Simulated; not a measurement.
# NiCl2, r2SCAN: a self-consistent calculation at fixed positions

Program: an electronic-structure code (development build), plane waves with its own PAW datasets. The cell is a known structure type with other elements put in, then strained and with its atoms displaced. It was generated, and needn't be a real material.

## Input

Lengths are in Å, energies in eV and positions fractional. Keys for the starting density, mixing and convergence are left out.

```yaml
crystal:
  lattice:
    - [3.617091, -0.017596, -0.068328]
    - [-1.823784, 3.095524, -0.009023]
    - [-1.925819, 0.955824, 5.821497]
  atoms:
    - { symbol: Ni, position: [0.023888, 0.929177, 0.013123] }
    - { symbol: Cl, position: [0.275535, 0.675753, 0.763869] }
    - { symbol: Cl, position: [0.736213, 0.292843, 0.233953] }
kpoints:
  mp_grid: { grid: [6, 6, 3], shift: [0.5, 0.0, 0.5] }
magnetization:
  spin_polarized: false
scf:
  occupations: { method: fermi_dirac }
  lower_state_search: "off"
hamiltonian:
  pseudopotentials: { kind: paw }
  xc: r2scan
basis:
  ecutwfc: 500
```

## Result

- Free energy: -8013.9435 eV per cell, -2671.3145 eV per atom (its zero depends on the PAW datasets)
- Energy extrapolated to zero smearing: -8013.8477 eV per cell
- Valence electrons: 32
- k-points at the start of the run: 54
- Spin: not polarised

Electrons near each atom are the smooth valence density's integral over a sphere (radii in Å: Ni 1.38, Cl 1.28). The spheres may overlap, only waves up to 11 Å⁻¹ are summed, and the values aren't ionic charges.

| Atom | Electrons |
|---|---|
| Ni 1 | 17.31 |
| Cl 2 | 6.16 |
| Cl 3 | 6.23 |

Long-wave Fourier components of the smooth valence density, as its integral over the cell times exp(-iG·r), in electrons:

| h k l | d, Å | Re | Im |
|---|---|---|---|
| 0 0 1 | 5.797 | 17.4 | -1.33 |
| 1 -1 -1 | 3.094 | 14.7 | -7.09 |
| 0 1 0 | 3.053 | 9.72 | 5.61 |
| 1 0 0 | 3.032 | 12.5 | -1.99 |
| 1 0 -1 | 2.969 | 6.56 | -0.60 |
| 1 -1 0 | 2.930 | 5.24 | -6.72 |
| 0 0 2 | 2.898 | 6.69 | -2.30 |
| 0 1 1 | 2.882 | 6.10 | 4.07 |
| 1 -1 -2 | 2.565 | 16.3 | -5.95 |
| 0 1 -1 | 2.551 | 15.4 | 6.73 |
| 1 0 1 | 2.472 | 16.7 | -2.98 |
| 1 0 -2 | 2.373 | 11.6 | 0.19 |
| 1 -1 1 | 2.307 | 6.70 | -7.08 |
| 0 1 2 | 2.276 | 11.8 | 3.29 |

This state isn't known to be the ground state.
